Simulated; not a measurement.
# Al5ZnSePb, a composed functional: a self-consistent calculation at fixed positions

Program: an electronic-structure code (development build), plane waves with its own PAW datasets. The cell is a crystal's, with a point defect. It was generated, and needn't be a real material.

## Input

Lengths are in Å, energies in eV and positions fractional. Keys for the starting density, mixing and convergence are left out.

```yaml
crystal:
  lattice:
    - [4.232297, 0.002986, 0.004714]
    - [0.002986, 4.225949, -0.00411]
    - [0.00828, -0.007219, 7.455003]
  atoms:
    - { symbol: Al, position: [0.456331, 0.00598, 0.702382] }
    - { symbol: Al, position: [0.960072, 0.426552, 0.75126] }
    - { symbol: Al, position: [0.493358, 0.02757, 0.266704] }
    - { symbol: Al, position: [0.985148, 0.488702, 0.29753] }
    - { symbol: Al, position: [0.026119, 0.993239, 0.99864] }
    - { symbol: Zn, position: [0.510012, 0.54828, 0.017811] }
    - { symbol: Se, position: [0.034438, 0.968035, 0.487482] }
    - { symbol: Pb, position: [0.462616, 0.480208, 0.359614] }
kpoints:
  mp_grid: { grid: [4, 4, 3], shift: [0.0, 0.5, 0.5] }
magnetization:
  spin_polarized: false
scf:
  occupations: { method: fermi_dirac, width: 0.127 }
  lower_state_search: "off"
hamiltonian:
  pseudopotentials: { kind: paw }
  xc: { exchange: rpw86, correlation: lyp }
basis:
  ecutwfc: 420
```

## Result

- Free energy: -23556.7672 eV per cell, -2944.5959 eV per atom (its zero depends on the PAW datasets)
- Energy extrapolated to zero smearing: -23556.6706 eV per cell
- Valence electrons: 57
- k-points at the start of the run: 24
- Spin: not polarised

Electrons near each atom are the smooth valence density's integral over a sphere (radii in Å: Al 1.40, Zn 1.40, Se 1.40, Pb 1.40). The spheres may overlap, only waves up to 11 Å⁻¹ are summed, and the values aren't ionic charges.

| Atom | Electrons |
|---|---|
| Al 1 | 2.09 |
| Al 2 | 2.03 |
| Al 3 | 3.15 |
| Al 4 | 3.23 |
| Al 5 | 2.08 |
| Zn 6 | 11.36 |
| Se 7 | 15.45 |
| Pb 8 | 13.19 |

Long-wave Fourier components of the smooth valence density, as its integral over the cell times exp(-iG·r), in electrons:

| h k l | d, Å | Re | Im |
|---|---|---|---|
| 0 0 1 | 7.455 | -10.8 | -11.9 |
| 1 0 0 | 4.232 | -5.49 | -4.66 |
| 0 1 0 | 4.226 | -5.05 | 3.33 |
| 0 0 2 | 3.728 | 16.8 | 9.15 |
| 1 0 1 | 3.684 | -16.2 | 11.4 |
| 0 1 -1 | 3.679 | -14.1 | -5.84 |
| 1 0 -1 | 3.677 | -12.7 | -2.56 |
| 0 1 1 | 3.673 | -14.3 | 8.15 |
| 1 1 0 | 2.993 | 24.4 | -1.15 |
| 1 -1 0 | 2.988 | 24.1 | -1.92 |
| 1 0 2 | 2.800 | 5.88 | -4.34 |
| 0 1 -2 | 2.798 | 3.09 | 8.81 |
| 1 0 -2 | 2.794 | 1.86 | 1.38 |
| 0 1 2 | 2.793 | 5.29 | 1.12 |

This state isn't known to be the ground state.
